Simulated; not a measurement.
# Bi2O9PbLi2, PBE: a self-consistent calculation at fixed positions

Program: an electronic-structure code (development build), plane waves with its own PAW datasets. The cell is a known structure type with other elements put in, then strained and with its atoms displaced. It was generated, and needn't be a real material.

## Input

Lengths are in Å, energies in eV and positions fractional. Keys for the starting density, mixing and convergence are left out.

```yaml
crystal:
  lattice:
    - [-2.684047, 2.685914, -0.031617]
    - [2.80156, -0.0294, 12.503751]
    - [2.725298, 2.727082, 0.010068]
  atoms:
    - { symbol: Bi, position: [0.220632, 0.405138, 0.828075] }
    - { symbol: Bi, position: [0.804564, 0.600841, 0.255253] }
    - { symbol: O, position: [0.274669, 0.506817, 0.250378] }
    - { symbol: O, position: [0.461115, 0.996698, 0.521468] }
    - { symbol: Pb, position: [0.002409, 0.99079, 0.001162] }
    - { symbol: O, position: [0.127203, 0.186188, 0.415376] }
    - { symbol: O, position: [0.383456, 0.806698, 0.110217] }
    - { symbol: Li, position: [0.412804, 0.820526, 0.596433] }
    - { symbol: Li, position: [0.615015, 0.172005, 0.395886] }
    - { symbol: O, position: [0.311444, 0.656684, 0.726382] }
    - { symbol: O, position: [0.681781, 0.348563, 0.331062] }
    - { symbol: O, position: [0.887211, 0.8267, 0.612598] }
    - { symbol: O, position: [0.544511, 0.17568, 0.907868] }
    - { symbol: O, position: [0.77103, 0.508516, 0.765415] }
kpoints:
  mp_grid: { grid: [5, 2, 5], shift: [0.5, 0.0, 0.0] }
magnetization:
  spin_polarized: false
scf:
  occupations: { method: fermi_dirac }
  lower_state_search: "off"
hamiltonian:
  pseudopotentials: { kind: paw }
  xc: pbe
basis:
  ecutwfc: 420
```

## Result

- Free energy: -42196.6987 eV per cell, -3014.0499 eV per atom (its zero depends on the PAW datasets)
- Energy extrapolated to zero smearing: -42196.3290 eV per cell
- Valence electrons: 104
- k-points at the start of the run: 26
- Spin: not polarised

Electrons near each atom are the smooth valence density's integral over a sphere (radii in Å: Bi 1.40, O 0.95, Pb 1.40, Li 1.40). The spheres may overlap, only waves up to 11 Å⁻¹ are summed, and the values aren't ionic charges.

| Atom | Electrons |
|---|---|
| Bi 1 | 12.58 |
| Bi 2 | 12.69 |
| O 3 | 5.69 |
| O 4 | 5.39 |
| Pb 5 | 11.65 |
| O 6 | 5.28 |
| O 7 | 5.30 |
| Li 8 | 4.24 |
| Li 9 | 3.98 |
| O 10 | 5.34 |
| O 11 | 5.34 |
| O 12 | 5.32 |
| O 13 | 5.29 |
| O 14 | 5.70 |

Long-wave Fourier components of the smooth valence density, as its integral over the cell times exp(-iG·r), in electrons:

| h k l | d, Å | Re | Im |
|---|---|---|---|
| 0 1 0 | 12.482 | -10.2 | 2.13 |
| 0 2 0 | 6.241 | 14.8 | -0.08 |
| 0 3 0 | 4.160 | -3.89 | 1.95 |
| 0 1 1 | 3.813 | 0.81 | 1.17 |
| 0 0 1 | 3.807 | 2.03 | 0.23 |
| 1 -1 0 | 3.763 | 3.17 | -3.38 |
| 1 0 0 | 3.744 | 0.35 | -3.72 |
| 0 2 1 | 3.505 | -1.32 | 3.51 |
| 0 1 -1 | 3.491 | -0.38 | -2.07 |
| 1 -2 0 | 3.476 | 1.21 | -0.65 |
| 1 1 0 | 3.433 | -1.81 | 0.95 |
| 0 4 0 | 3.120 | -1.84 | 1.76 |
| 0 3 1 | 3.059 | 16.0 | -4.53 |
| 1 -3 0 | 3.047 | 18.2 | -3.55 |

This state isn't known to be the ground state.
